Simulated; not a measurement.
# Al2Fe2Lu2, r2SCAN: a self-consistent calculation at fixed positions

Program: an electronic-structure code (development build), plane waves with its own PAW datasets. The cell is a known structure type with other elements put in, then strained and with its atoms displaced. It was generated, and needn't be a real material.

## Input

Lengths are in Å, energies in eV and positions fractional. Keys for the starting density, mixing and convergence are left out.

```yaml
crystal:
  lattice:
    - [2.151681, 3.448569, -0.143831]
    - [-2.052603, 3.391367, -0.065318]
    - [-0.133833, -0.205834, 6.871133]
  atoms:
    - { symbol: Al, position: [0.414594, 0.283286, 0.73139] }
    - { symbol: Al, position: [0.658215, 0.752522, 0.280833] }
    - { symbol: Fe, position: [0.334447, 0.358933, 0.22146] }
    - { symbol: Fe, position: [0.681364, 0.740351, 0.748835] }
    - { symbol: Lu, position: [0.01263, 0.026211, 0.987336] }
    - { symbol: Lu, position: [0.004668, 0.002693, 0.500446] }
kpoints:
  mp_grid: { grid: [5, 5, 3], shift: [0.5, 0.5, 0.0] }
magnetization:
  spin_polarized: false
scf:
  occupations: { method: fermi_dirac }
  lower_state_search: "off"
hamiltonian:
  pseudopotentials: { kind: paw }
  xc: r2scan
basis:
  ecutwfc: 500
```

## Result

- Free energy: -39537.0411 eV per cell, -6589.5068 eV per atom (its zero depends on the PAW datasets)
- Energy extrapolated to zero smearing: -39536.9584 eV per cell
- Valence electrons: 88
- k-points at the start of the run: 38
- Spin: not polarised

Electrons near each atom are the smooth valence density's integral over a sphere (radii in Å: Al 1.40, Fe 1.40, Lu 1.40). The spheres may overlap, only waves up to 11 Å⁻¹ are summed, and the values aren't ionic charges.

| Atom | Electrons |
|---|---|
| Al 1 | 3.09 |
| Al 2 | 2.62 |
| Fe 3 | 15.92 |
| Fe 4 | 16.16 |
| Lu 5 | 23.09 |
| Lu 6 | 23.16 |

Long-wave Fourier components of the smooth valence density, as its integral over the cell times exp(-iG·r), in electrons:

| h k l | d, Å | Re | Im |
|---|---|---|---|
| 0 0 1 | 6.858 | 1.75 | 2.17 |
| 1 0 0 | 3.621 | 24.8 | -1.11 |
| 0 1 0 | 3.537 | 28.7 | -0.56 |
| 0 0 2 | 3.429 | 11.0 | -1.56 |
| 1 1 0 | 3.414 | 20.1 | 0.84 |
| 1 0 -1 | 3.289 | 19.2 | -5.10 |
| 0 1 1 | 3.143 | -20.9 | 3.66 |
| 0 1 -1 | 3.143 | 17.7 | -12.4 |
| 1 1 -1 | 3.132 | -16.9 | 3.21 |
| 1 0 1 | 3.121 | -20.8 | -0.70 |
| 1 1 1 | 2.986 | 14.5 | -5.99 |
| 1 0 -2 | 2.573 | 43.3 | -7.09 |
| 1 1 -2 | 2.495 | 38.4 | -12.2 |
| 0 1 2 | 2.462 | 33.9 | -0.93 |

This state isn't known to be the ground state.
